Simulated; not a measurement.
# S, LDA: a self-consistent calculation at fixed positions

Program: an electronic-structure code (development build), plane waves with its own PAW datasets. The system is an isolated atom, molecule or cluster in a periodic box.

## Input

Lengths are in Å, energies in eV and positions fractional. Keys for the starting density, mixing and convergence are left out.

```yaml
crystal:
  lattice:
    - [8.738143, 0.0, 0.0]
    - [0.0, 8.738143, 0.0]
    - [0.0, 0.0, 8.738143]
  atoms:
    - { symbol: S, position: [0.5, 0.5, 0.5], spin: 2.0 }
kpoints:
  mp_grid: { grid: [1, 1, 1], shift: [0.0, 0.0, 0.0] }
magnetization:
  spin_polarized: true
scf:
  occupations: { method: fermi_dirac }
hamiltonian:
  pseudopotentials: { kind: paw }
  xc: lda
basis:
  ecutwfc: 420
```

## Result

- Free energy: -865.7976 eV per cell, -865.7976 eV per atom (its zero depends on the PAW datasets)
- Energy extrapolated to zero smearing: -865.7021 eV per cell
- Valence electrons: 6
- k-points at the start of the run: 1
- Spin: collinear
- Total spin moment of the cell: about 2.0 μB

Electrons near each atom are the smooth valence density's integral over a sphere (radii in Å: S 1.32). The spheres may overlap, only waves up to 11 Å⁻¹ are summed, and the values aren't ionic charges. The spin moments are the program's own, from other spheres that don't overlap.

| Atom | Electrons | Spin moment, μB |
|---|---|---|
| S 1 | 4.70 | 2.00 |

Long-wave Fourier components of the smooth valence density, as its integral over the cell times exp(-iG·r), in electrons:

| h k l | d, Å | Re | Im |
|---|---|---|---|
| 0 0 1 | 8.738 | -5.38 | 0.00 |
| 0 1 0 | 8.738 | -5.38 | 0.00 |
| 1 0 0 | 8.738 | -5.38 | 0.00 |
| 0 1 1 | 6.179 | 4.84 | 0.00 |
| 0 1 -1 | 6.179 | 4.84 | 0.00 |
| 1 0 1 | 6.179 | 4.84 | 0.00 |
| 1 0 -1 | 6.179 | 4.84 | 0.00 |
| 1 1 0 | 6.179 | 4.84 | 0.00 |
| 1 -1 0 | 6.179 | 4.84 | 0.00 |
| 1 1 1 | 5.045 | -4.35 | 0.00 |
| 1 1 -1 | 5.045 | -4.35 | 0.00 |
| 1 -1 1 | 5.045 | -4.35 | 0.00 |
| 1 -1 -1 | 5.045 | -4.35 | 0.00 |
| 0 0 2 | 4.369 | 3.92 | 0.00 |

This state isn't known to be the ground state.
